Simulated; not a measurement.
# Ta2Ga6, r2SCAN with spin-orbit coupling: a self-consistent calculation at fixed positions

Program: an electronic-structure code (development build), plane waves with its own PAW datasets. The cell is strained, with displaced atoms. It was generated, and needn't be a real material.

## Input

Lengths are in Å, energies in eV and positions fractional. Keys for the starting density, mixing and convergence are left out.

```yaml
crystal:
  lattice:
    - [-1.900563, 5.688302, 4.363289]
    - [3.794773, -0.004962, 0.003722]
    - [1.890638, 1.901407, -4.37456]
  atoms:
    - { symbol: Ta, position: [0.997456, 0.978717, 0.989896] }
    - { symbol: Ta, position: [0.506044, 0.018775, 0.498376] }
    - { symbol: Ga, position: [0.358245, 0.243027, 0.894947] }
    - { symbol: Ga, position: [0.86373, 0.253721, 0.392938] }
    - { symbol: Ga, position: [0.135701, 0.749546, 0.633074] }
    - { symbol: Ga, position: [0.618532, 0.755598, 0.117453] }
    - { symbol: Ga, position: [0.2542, 0.498158, 0.276552] }
    - { symbol: Ga, position: [0.758458, 0.50529, 0.755329] }
kpoints:
  mp_grid: { grid: [3, 5, 4], shift: [0.0, 0.5, 0.0] }
magnetization:
  noncollinear: true
  spin_orbit: true
scf:
  occupations: { method: fermi_dirac, width: 0.0457 }
hamiltonian:
  pseudopotentials: { kind: paw_fr }
  xc: r2scan
basis:
  ecutwfc: 500
```

## Result

- Free energy: -42568.8889 eV per cell, -5321.1111 eV per atom (its zero depends on the PAW datasets)
- Energy extrapolated to zero smearing: -42568.8871 eV per cell
- Valence electrons: 104
- k-points at the start of the run: 31
- Spin: spinor wavefunctions, with every site's spin moment under 0.01 μB

Electrons near each atom are the smooth valence density's integral over a sphere (radii in Å: Ta 1.40, Ga 1.40). The spheres may overlap, only waves up to 11 Å⁻¹ are summed, and the values aren't ionic charges.

| Atom | Electrons |
|---|---|
| Ta 1 | 11.27 |
| Ta 2 | 11.28 |
| Ga 3 | 12.28 |
| Ga 4 | 12.23 |
| Ga 5 | 12.24 |
| Ga 6 | 12.22 |
| Ga 7 | 12.29 |
| Ga 8 | 12.37 |

Long-wave Fourier components of the smooth valence density, as its integral over the cell times exp(-iG·r), in electrons:

| h k l | d, Å | Re | Im |
|---|---|---|---|
| 1 0 0 | 6.955 | -0.28 | -0.56 |
| 0 0 1 | 4.631 | -0.61 | 1.32 |
| 1 0 -1 | 4.374 | -2.71 | -3.79 |
| 1 0 1 | 3.485 | -4.23 | 3.08 |
| 0 1 0 | 3.484 | -3.73 | 0.34 |
| 1 -1 -1 | 3.479 | -0.45 | -1.92 |
| 2 0 0 | 3.478 | -8.04 | 1.01 |
| 1 -1 0 | 3.337 | -1.05 | -0.77 |
| 0 1 1 | 3.328 | 0.74 | 2.96 |
| 2 0 -1 | 3.174 | 1.88 | 1.54 |
| 2 -1 -1 | 2.932 | -0.45 | -2.46 |
| 1 1 0 | 2.932 | -0.79 | 0.86 |
| 2 -1 0 | 2.687 | -5.36 | -4.17 |
| 1 1 1 | 2.680 | -6.02 | -1.28 |

This state isn't known to be the ground state.
